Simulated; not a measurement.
# Ca6Ni2Sn7, a composed functional: a self-consistent calculation at fixed positions

Program: an electronic-structure code (development build), plane waves with its own PAW datasets. The cell is a known structure type with other elements put in, then strained and with its atoms displaced. It was generated, and needn't be a real material.

## Input

Lengths are in Å, energies in eV and positions fractional. Keys for the starting density, mixing and convergence are left out.

```yaml
crystal:
  lattice:
    - [-0.032494, 4.601155, 0.009469]
    - [7.324113, -2.351329, -0.012226]
    - [0.893363, -0.031728, -12.284524]
  atoms:
    - { symbol: Ca, position: [0.65009, 0.285406, 0.004051] }
    - { symbol: Ca, position: [0.262442, 0.68725, 0.018035] }
    - { symbol: Ca, position: [0.414656, 0.939928, 0.68368] }
    - { symbol: Ca, position: [0.539191, 0.051033, 0.297612] }
    - { symbol: Ca, position: [0.121872, 0.386042, 0.711875] }
    - { symbol: Ca, position: [0.849373, 0.596185, 0.279362] }
    - { symbol: Ni, position: [0.842333, 0.67041, 0.61873] }
    - { symbol: Ni, position: [0.188618, 0.351619, 0.393929] }
    - { symbol: Sn, position: [0.863528, 0.640459, 0.795596] }
    - { symbol: Sn, position: [0.249812, 0.407946, 0.182336] }
    - { symbol: Sn, position: [0.958746, 0.978404, 0.882278] }
    - { symbol: Sn, position: [0.906298, 0.957063, 0.11533] }
    - { symbol: Sn, position: [0.672798, 0.363682, 0.536232] }
    - { symbol: Sn, position: [0.309059, 0.673332, 0.476829] }
    - { symbol: Sn, position: [0.99499, 0.026715, 0.511177] }
kpoints:
  mp_grid: { grid: [4, 3, 2], shift: [0.0, 0.5, 0.5] }
magnetization:
  spin_polarized: false
scf:
  occupations: { method: fermi_dirac }
  lower_state_search: "off"
hamiltonian:
  pseudopotentials: { kind: paw }
  xc: { exchange: pbe, correlation: none }
basis:
  ecutwfc: 420
```

## Result

- Free energy: -64034.9043 eV per cell, -4268.9936 eV per atom (its zero depends on the PAW datasets)
- Energy extrapolated to zero smearing: -64034.7510 eV per cell
- Valence electrons: 194
- k-points at the start of the run: 12
- Spin: not polarised

Electrons near each atom are the smooth valence density's integral over a sphere (radii in Å: Ca 1.40, Ni 1.38, Sn 1.40). The spheres may overlap, only waves up to 11 Å⁻¹ are summed, and the values aren't ionic charges.

| Atom | Electrons |
|---|---|
| Ca 1 | 8.37 |
| Ca 2 | 8.48 |
| Ca 3 | 8.47 |
| Ca 4 | 8.36 |
| Ca 5 | 8.48 |
| Ca 6 | 8.50 |
| Ni 7 | 17.87 |
| Ni 8 | 17.49 |
| Sn 9 | 12.60 |
| Sn 10 | 12.43 |
| Sn 11 | 12.32 |
| Sn 12 | 12.32 |
| Sn 13 | 12.31 |
| Sn 14 | 12.28 |
| Sn 15 | 12.25 |

Long-wave Fourier components of the smooth valence density, as its integral over the cell times exp(-iG·r), in electrons:

| h k l | d, Å | Re | Im |
|---|---|---|---|
| 0 0 1 | 12.284 | -29.0 | 2.07 |
| 0 1 0 | 7.288 | -16.6 | 7.97 |
| 0 1 1 | 6.480 | -4.68 | 6.61 |
| 0 0 2 | 6.142 | 12.7 | -11.1 |
| 0 1 -1 | 6.075 | 41.8 | -0.28 |
| 0 1 2 | 4.876 | 19.6 | -2.62 |
| 0 1 -2 | 4.535 | -6.32 | -6.49 |
| 1 -1 0 | 4.405 | 16.9 | -1.00 |
| 1 0 0 | 4.370 | 33.8 | 1.94 |
| 1 -1 -1 | 4.181 | -26.1 | 3.08 |
| 1 0 1 | 4.141 | -20.6 | 17.9 |
| 1 -1 1 | 4.112 | 27.0 | -0.12 |
| 0 0 3 | 4.095 | -7.05 | -1.71 |
| 1 0 -1 | 4.094 | 22.1 | -5.82 |

This state isn't known to be the ground state.
